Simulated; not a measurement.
# HoAu, a composed functional: a self-consistent calculation at fixed positions

Program: an electronic-structure code (development build), plane waves with its own PAW datasets. The cell is a known structure type with other elements put in, at an estimated volume. It was generated, and needn't be a real material.

## Input

Lengths are in Å, energies in eV and positions fractional. Keys for the starting density, mixing and convergence are left out.

```yaml
crystal:
  lattice:
    - [3.548759, 0.0, 0.0]
    - [0.0, 3.548759, 0.0]
    - [0.0, 0.0, 3.548759]
  atoms:
    - { symbol: Ho, position: [0.5, 0.5, 0.5] }
    - { symbol: Au, position: [0.0, 0.0, 0.0] }
kpoints:
  mp_grid: { grid: [3, 3, 3], shift: [0, 0, 0] }
magnetization:
  spin_polarized: false
scf:
  occupations: { method: fermi_dirac }
hamiltonian:
  pseudopotentials: { kind: paw }
  xc: { preset: r2scan0, exx: 0.367 }
basis:
  ecutwfc: 500
```

## Result

The hybrid ran on the mesh above. Its free energy and density were then corrected to a 5×5×5 mesh, by adding the change that an r2SCAN run showed between the two meshes.

- Free energy: -24481.2522 eV per cell, -12240.6261 eV per atom (its zero depends on the PAW datasets)
- Valence electrons: 40
- Spin: not polarised

Electrons near each atom are the smooth valence density's integral over a sphere (radii in Å: Ho 1.40, Au 1.40). The spheres may overlap, only waves up to 11 Å⁻¹ are summed, and the values aren't ionic charges.

| Atom | Electrons |
|---|---|
| Ho 1 | 18.71 |
| Au 2 | 18.02 |

Long-wave Fourier components of the smooth valence density, as its integral over the cell times exp(-iG·r), in electrons:

| h k l | d, Å | Re | Im |
|---|---|---|---|
| 0 0 1 | 3.549 | -1.36 | 0.00 |
| 0 1 0 | 3.549 | -1.39 | 0.00 |
| 1 0 0 | 3.549 | -1.37 | 0.00 |
| 0 1 1 | 2.509 | 21.4 | 0.00 |
| 0 1 -1 | 2.509 | 21.3 | 0.00 |
| 1 0 1 | 2.509 | 21.3 | 0.00 |
| 1 0 -1 | 2.509 | 21.4 | 0.00 |
| 1 1 0 | 2.509 | 21.3 | 0.00 |
| 1 -1 0 | 2.509 | 21.4 | 0.00 |
| 1 1 1 | 2.049 | -2.37 | 0.00 |
| 1 1 -1 | 2.049 | -2.34 | 0.00 |
| 1 -1 1 | 2.049 | -2.37 | 0.00 |
| 1 -1 -1 | 2.049 | -2.28 | 0.00 |
| 0 0 2 | 1.774 | 13.4 | 0.00 |

This state isn't known to be the ground state.
